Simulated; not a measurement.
# Ag4Hg2S4, r2SCAN: a self-consistent calculation at fixed positions

Program: an electronic-structure code (development build), plane waves with its own PAW datasets. The cell is a slab in vacuum. It was generated, and needn't be a real material.

## Input

Lengths are in Å, energies in eV and positions fractional. Keys for the starting density, mixing and convergence are left out.

```yaml
crystal:
  lattice:
    - [4.12669, 0.0, 0.0]
    - [-0.12232, -7.99975, 0.0]
    - [0.0, 0.0, 22.70690759]
  atoms:
    - { symbol: Ag, position: [0.753531, 0.159764, 0.59875685] }
    - { symbol: Ag, position: [0.870222, 0.661105, 0.50613565] }
    - { symbol: Ag, position: [0.647042, 0.845827, 0.37433543] }
    - { symbol: Ag, position: [0.52058, 0.348242, 0.45850917] }
    - { symbol: Hg, position: [0.162547, 0.027403, 0.48907314] }
    - { symbol: Hg, position: [0.486059, 0.521669, 0.62566457] }
    - { symbol: S, position: [0.108598, 0.40481, 0.54866774] }
    - { symbol: S, position: [0.53666, 0.913484, 0.5603906] }
    - { symbol: S, position: [0.292256, 0.653349, 0.4244154] }
    - { symbol: S, position: [0.903571, 0.146007, 0.41023372] }
kpoints:
  mp_grid: { grid: [4, 3, 1], shift: [0.0, 0.5, 0.0] }
magnetization:
  spin_polarized: false
scf:
  occupations: { method: fermi_dirac }
  lower_state_search: "off"
hamiltonian:
  pseudopotentials: { kind: paw }
  xc: r2scan
efield:
  axis: 3
  dipole_correction: true
basis:
  ecutwfc: 500
```

## Result

- Free energy: -61692.2814 eV per cell, -6169.2281 eV per atom (its zero depends on the PAW datasets)
- Energy extrapolated to zero smearing: -61692.1774 eV per cell
- Valence electrons: 140
- k-points at the start of the run: 7
- Spin: not polarised

Electrons near each atom are the smooth valence density's integral over a sphere (radii in Å: Ag 1.40, Hg 1.40, S 1.32). The spheres may overlap, only waves up to 11 Å⁻¹ are summed, and the values aren't ionic charges.

| Atom | Electrons |
|---|---|
| Ag 1 | 18.00 |
| Ag 2 | 17.96 |
| Ag 3 | 17.89 |
| Ag 4 | 17.91 |
| Hg 5 | 18.68 |
| Hg 6 | 18.48 |
| S 7 | 5.23 |
| S 8 | 5.32 |
| S 9 | 5.20 |
| S 10 | 5.30 |

Long-wave Fourier components of the smooth valence density, as its integral over the cell times exp(-iG·r), in electrons:

| h k l | d, Å | Re | Im |
|---|---|---|---|
| 0 0 1 | 22.707 | -121 | 4.23 |
| 0 0 2 | 11.354 | 73.5 | -5.25 |
| 0 1 0 | 8.000 | 0.11 | -0.52 |
| 0 0 3 | 7.569 | -22.7 | 1.73 |
| 0 1 1 | 7.545 | 11.4 | -11.2 |
| 0 1 -1 | 7.545 | -13.0 | 15.5 |
| 0 1 2 | 6.540 | -14.3 | 11.4 |
| 0 1 -2 | 6.540 | 18.6 | -21.8 |
| 0 0 4 | 5.677 | -8.49 | 5.27 |
| 0 1 3 | 5.498 | 7.15 | -1.67 |
| 0 1 -3 | 5.498 | -12.1 | 12.6 |
| 0 1 4 | 4.630 | 6.01 | -8.81 |
| 0 1 -4 | 4.630 | -4.14 | 8.20 |
| 0 0 5 | 4.541 | 11.4 | -13.1 |

This state isn't known to be the ground state.
